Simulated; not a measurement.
# Nb5Ni4P4, r2SCAN: a self-consistent calculation at fixed positions

Program: an electronic-structure code (development build), plane waves with its own PAW datasets. The cell is a slab in vacuum. It was generated, and needn't be a real material.

## Input

Lengths are in Å, energies in eV and positions fractional. Keys for the starting density, mixing and convergence are left out.

```yaml
crystal:
  lattice:
    - [3.594837, 0.0, 0.0]
    - [1.981488, 7.286264, 0.0]
    - [0.0, 0.0, 22.88314129]
  atoms:
    - { symbol: Nb, position: [0.281346, 0.004254, 0.47068568] }
    - { symbol: Nb, position: [0.689181, 0.059845, 0.56563131] }
    - { symbol: Nb, position: [0.916122, 0.682529, 0.49522352] }
    - { symbol: Nb, position: [0.842724, 0.927769, 0.3714525] }
    - { symbol: Nb, position: [0.594709, 0.338243, 0.44835711] }
    - { symbol: Ni, position: [0.892677, 0.708393, 0.61596122] }
    - { symbol: Ni, position: [0.020888, 0.524503, 0.38083643] }
    - { symbol: Ni, position: [0.073785, 0.32415, 0.6285475] }
    - { symbol: Ni, position: [0.511014, 0.504158, 0.55970751] }
    - { symbol: P, position: [0.192302, 0.20671, 0.37453822] }
    - { symbol: P, position: [0.081551, 0.322083, 0.52946054] }
    - { symbol: P, position: [0.305738, 0.802653, 0.56507011] }
    - { symbol: P, position: [0.446295, 0.677474, 0.40718885] }
kpoints:
  mp_grid: { grid: [5, 3, 1], shift: [0.0, 0.0, 0.0] }
magnetization:
  spin_polarized: false
scf:
  occupations: { method: cold, width: 0.2248 }
  lower_state_search: "off"
hamiltonian:
  pseudopotentials: { kind: paw }
  xc: r2scan
efield:
  axis: 3
  dipole_correction: true
basis:
  ecutwfc: 500
```

## Result

- Free energy: -49238.8732 eV per cell, -3787.6056 eV per atom (its zero depends on the PAW datasets)
- Energy extrapolated to zero smearing: -49238.8806 eV per cell
- Valence electrons: 157
- k-points at the start of the run: 8
- Spin: not polarised

Electrons near each atom are the smooth valence density's integral over a sphere (radii in Å: Nb 1.40, Ni 1.38, P 1.39). The spheres may overlap, only waves up to 11 Å⁻¹ are summed, and the values aren't ionic charges.

| Atom | Electrons |
|---|---|
| Nb 1 | 11.48 |
| Nb 2 | 11.27 |
| Nb 3 | 11.43 |
| Nb 4 | 11.15 |
| Nb 5 | 11.36 |
| Ni 6 | 17.69 |
| Ni 7 | 18.02 |
| Ni 8 | 17.32 |
| Ni 9 | 18.11 |
| P 10 | 4.71 |
| P 11 | 5.09 |
| P 12 | 5.35 |
| P 13 | 5.07 |

Long-wave Fourier components of the smooth valence density, as the integral over the cell of the density times exp(-iG·r), in electrons:

| h k l | d, Å | Re | Im |
|---|---|---|---|
| 0 0 1 | 22.883 | -131 | 4.95 |
| 0 0 2 | 11.442 | 66.3 | -9.76 |
| 0 0 3 | 7.628 | 1.79 | 13.1 |
| 0 1 0 | 7.286 | -25.6 | 5.37 |
| 0 1 1 | 6.943 | 22.7 | -10.7 |
| 0 1 -1 | 6.943 | 18.0 | 1.09 |
| 0 1 2 | 6.146 | -9.04 | 11.5 |
| 0 1 -2 | 6.146 | -5.62 | -5.30 |
| 0 0 4 | 5.721 | -41.7 | -12.8 |
| 0 1 3 | 5.269 | -9.85 | -7.45 |
| 0 1 -3 | 5.269 | -5.04 | 6.54 |
| 0 0 5 | 4.577 | 42.4 | 8.41 |
| 0 1 4 | 4.500 | 24.5 | 2.39 |
| 0 1 -4 | 4.500 | 9.60 | -6.41 |

This state isn't known to be the ground state. Spin polarisation was switched off, and a magnetic state may lie much lower.
